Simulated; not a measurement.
# DyPd2, r2SCAN: a self-consistent calculation at fixed positions

Program: an electronic-structure code (development build), plane waves with its own PAW datasets. The cell is a known structure type with other elements put in, at an estimated volume. It was generated, and needn't be a real material.

## Input

Lengths are in Å, energies in eV and positions fractional. Keys for the starting density, mixing and convergence are left out.

```yaml
crystal:
  lattice:
    - [0.0, 3.511824, 0.0]
    - [3.511824, 0.0, 0.0]
    - [1.755912, 1.755912, -4.264358]
  atoms:
    - { symbol: Dy, position: [0.0, 0.0, 0.0] }
    - { symbol: Pd, position: [0.33, 0.33, 0.34] }
    - { symbol: Pd, position: [0.67, 0.67, 0.66] }
kpoints:
  mp_grid: { grid: [6, 6, 4], shift: [0.0, 0.0, 0.5] }
magnetization:
  spin_polarized: false
scf:
  occupations: { method: fermi_dirac, width: 0.0363 }
  lower_state_search: standard
hamiltonian:
  pseudopotentials: { kind: paw }
  xc: r2scan
basis:
  ecutwfc: 500
```

## Result

- Free energy: -24586.6607 eV per cell, -8195.5536 eV per atom (its zero depends on the PAW datasets)
- Valence electrons: 56
- Spin: not polarised

Electrons near each atom are the smooth valence density's integral over a sphere (radii in Å: Dy 1.40, Pd 1.40). The spheres may overlap, only waves up to 11 Å⁻¹ are summed, and the values aren't ionic charges.

| Atom | Electrons |
|---|---|
| Dy 1 | 18.08 |
| Pd 2 | 17.43 |
| Pd 3 | 17.43 |

Long-wave Fourier components of the smooth valence density, as its integral over the cell times exp(-iG·r), in electrons:

| h k l | d, Å | Re | Im |
|---|---|---|---|
| 0 1 0 | 3.247 | 1.33 | 0.00 |
| 0 1 1 | 3.247 | 1.33 | 0.00 |
| 1 0 0 | 3.247 | 1.33 | 0.00 |
| 1 0 1 | 3.247 | 1.33 | 0.00 |
| 1 1 1 | 2.483 | 30.4 | 0.00 |
| 1 -1 0 | 2.483 | 30.4 | 0.00 |
| 0 1 2 | 2.210 | 26.7 | 0.00 |
| 0 1 -1 | 2.210 | 26.6 | 0.00 |
| 1 0 2 | 2.210 | 26.7 | 0.00 |
| 1 0 -1 | 2.210 | 26.6 | 0.00 |
| 1 1 0 | 2.146 | 0.62 | 0.00 |
| 1 1 2 | 2.146 | 0.61 | 0.00 |
| 1 -1 1 | 2.146 | 0.62 | 0.00 |
| 1 -1 -1 | 2.146 | 0.62 | 0.00 |

This state isn't known to be the ground state.
